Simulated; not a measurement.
# Cu2O4Ca4Br4, PBE +U: a self-consistent calculation at fixed positions

Program: an electronic-structure code (development build), plane waves with its own PAW datasets. The cell matches entry 2002175 of the Crystallography Open Database, at 0.996 times its volume per atom.

## Input

Lengths are in Å, energies in eV and positions fractional. Keys for the starting density, mixing and convergence are left out.

```yaml
crystal:
  lattice:
    - [0.0, 0.0, 17.24286232]
    - [3.87025553, 0.0, 0.0]
    - [0.0, 3.87025553, 0.0]
  atoms:
    - { symbol: Cu, position: [0.0, 0.0, 0.0], spin: 1.0 }
    - { symbol: Cu, position: [0.5, 0.5, 0.5], spin: 1.0 }
    - { symbol: O, position: [0.0, 0.0, 0.5] }
    - { symbol: O, position: [0.5, 0.5, 0.0] }
    - { symbol: O, position: [0.0, 0.5, 0.0] }
    - { symbol: O, position: [0.5, 0.0, 0.5] }
    - { symbol: Ca, position: [0.4097, 0.0, 0.0] }
    - { symbol: Ca, position: [0.9097, 0.5, 0.5] }
    - { symbol: Ca, position: [0.0903, 0.5, 0.5] }
    - { symbol: Ca, position: [0.5903, 0.0, 0.0] }
    - { symbol: Br, position: [0.1707, 0.0, 0.0] }
    - { symbol: Br, position: [0.6707, 0.5, 0.5] }
    - { symbol: Br, position: [0.3293, 0.5, 0.5] }
    - { symbol: Br, position: [0.8293, 0.0, 0.0] }
kpoints:
  mp_grid: { grid: [1, 5, 5], shift: [0.0, 0.0, 0.0] }
magnetization:
  spin_polarized: true
scf:
  occupations: { method: fermi_dirac }
  lower_state_search: "off"
hamiltonian:
  pseudopotentials: { kind: paw }
  xc: pbe
  hubbard: { projectors: atomic, sites: [{ species: Cu, l: d, u_eff: 1.01 }] }
basis:
  ecutwfc: 420
```

## Result

- Free energy: -33936.5708 eV per cell, -2424.0408 eV per atom (its zero depends on the PAW datasets)
- Energy extrapolated to zero smearing: -33936.5525 eV per cell
- Valence electrons: 130
- k-points at the start of the run: 6
- Spin: collinear, with every site's spin moment under 0.01 μB

Electrons near each atom are the smooth valence density's integral over a sphere (radii in Å: Cu 1.40, O 0.95, Ca 1.40, Br 1.40). The spheres may overlap, only waves up to 11 Å⁻¹ are summed, and the values aren't ionic charges.

| Atom | Electrons |
|---|---|
| Cu 1 | 19.26 |
| Cu 2 | 19.26 |
| O 3 | 5.69 |
| O 4 | 5.69 |
| O 5 | 5.69 |
| O 6 | 5.69 |
| Ca 7 | 8.48 |
| Ca 8 | 8.48 |
| Ca 9 | 8.48 |
| Ca 10 | 8.48 |
| Br 11 | 6.11 |
| Br 12 | 6.11 |
| Br 13 | 6.11 |
| Br 14 | 6.11 |

Long-wave Fourier components of the smooth valence density, as its integral over the cell times exp(-iG·r), in electrons:

| h k l | d, Å | Re | Im |
|---|---|---|---|
| 2 0 0 | 8.621 | 61.4 | 0.00 |
| 4 0 0 | 4.311 | 28.2 | 0.00 |
| 1 0 1 | 3.776 | 17.0 | 0.00 |
| 1 0 -1 | 3.776 | 17.0 | 0.00 |
| 1 1 0 | 3.776 | 17.0 | 0.00 |
| 1 -1 0 | 3.776 | 17.0 | 0.00 |
| 3 0 1 | 3.210 | 19.7 | 0.00 |
| 3 0 -1 | 3.210 | 19.7 | 0.00 |
| 3 1 0 | 3.210 | 19.7 | 0.00 |
| 3 -1 0 | 3.210 | 19.7 | 0.00 |
| 6 0 0 | 2.874 | 35.1 | 0.00 |
| 0 1 1 | 2.737 | 41.0 | 0.00 |
| 0 1 -1 | 2.737 | 41.0 | 0.00 |
| 2 1 1 | 2.608 | 14.7 | 0.00 |

This state isn't known to be the ground state.
